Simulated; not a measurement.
# Eu2As2Ag2, a composed functional +U: a self-consistent calculation at fixed positions

Program: an electronic-structure code (development build), plane waves with its own PAW datasets. The cell is a slab in vacuum. It was generated, and needn't be a real material.

## Input

Lengths are in Å, energies in eV and positions fractional. Keys for the starting density, mixing and convergence are left out.

```yaml
crystal:
  lattice:
    - [4.521212, 0.0, 0.0]
    - [2.060203, 8.829148, 0.0]
    - [0.0, 0.0, 19.2432744]
  atoms:
    - { symbol: Eu, position: [0.119281, 0.036563, 0.45707157], spin: 7.0 }
    - { symbol: Eu, position: [0.33763, 0.63565, 0.55168461], spin: -7.0 }
    - { symbol: As, position: [0.424734, 0.310465, 0.46566078] }
    - { symbol: As, position: [0.758317, 0.77564, 0.44171277] }
    - { symbol: Ag, position: [0.665358, 0.8959, 0.55828723] }
    - { symbol: Ag, position: [0.956706, 0.369312, 0.54326456] }
kpoints:
  mp_grid: { grid: [4, 2, 1], shift: [0.0, 0.5, 0.0] }
magnetization:
  spin_polarized: true
scf:
  occupations: { method: fermi_dirac }
hamiltonian:
  pseudopotentials: { kind: paw }
  xc: { exchange: r2scan, correlation: pbesol }
  hubbard:
    projectors: all-electron-ortho-atomic
    sites: [{ species: Eu, l: f, u: 6.93, j: 0.79 }]
efield:
  axis: 3
  dipole_correction: true
basis:
  ecutwfc: 500
```

## Result

- Free energy: -42545.7430 eV per cell, -7090.9572 eV per atom (its zero depends on the PAW datasets)
- Energy extrapolated to zero smearing: -42545.6904 eV per cell
- Valence electrons: 102
- k-points at the start of the run: 4
- Spin: collinear
- Total spin moment of the cell: about -0.4 μB

Electrons near each atom are the smooth valence density's integral over a sphere (radii in Å: Eu 1.40, As 1.40, Ag 1.40). The spheres may overlap, only waves up to 11 Å⁻¹ are summed, and the values aren't ionic charges. The spin moments are the program's own, from other spheres that don't overlap.

| Atom | Electrons | Spin moment, μB |
|---|---|---|
| Eu 1 | 14.80 | 6.96 |
| Eu 2 | 14.81 | -6.98 |
| As 3 | 13.90 | -0.03 |
| As 4 | 13.95 | -0.03 |
| Ag 5 | 18.08 | -0.01 |
| Ag 6 | 18.00 | -0.01 |

Long-wave Fourier components of the smooth valence density, as its integral over the cell times exp(-iG·r), in electrons:

| h k l | d, Å | Re | Im |
|---|---|---|---|
| 0 0 1 | 19.243 | -95.9 | 4.07 |
| 0 0 2 | 9.622 | 79.2 | -7.23 |
| 0 1 0 | 8.829 | 3.84 | 6.74 |
| 0 1 1 | 8.025 | -5.90 | -10.2 |
| 0 1 -1 | 8.025 | -0.60 | -0.43 |
| 0 1 2 | 6.505 | 6.57 | 10.6 |
| 0 1 -2 | 6.505 | -3.26 | -7.74 |
| 0 0 3 | 6.414 | -55.3 | 8.88 |
| 0 1 3 | 5.189 | -6.01 | -8.58 |
| 0 1 -3 | 5.189 | 7.05 | 16.2 |
| 0 0 4 | 4.811 | 28.8 | -8.82 |
| 0 2 0 | 4.415 | -8.26 | 25.0 |
| 1 0 0 | 4.403 | -0.82 | 5.01 |
| 1 1 0 | 4.355 | -15.4 | -1.20 |

This state isn't known to be the ground state.
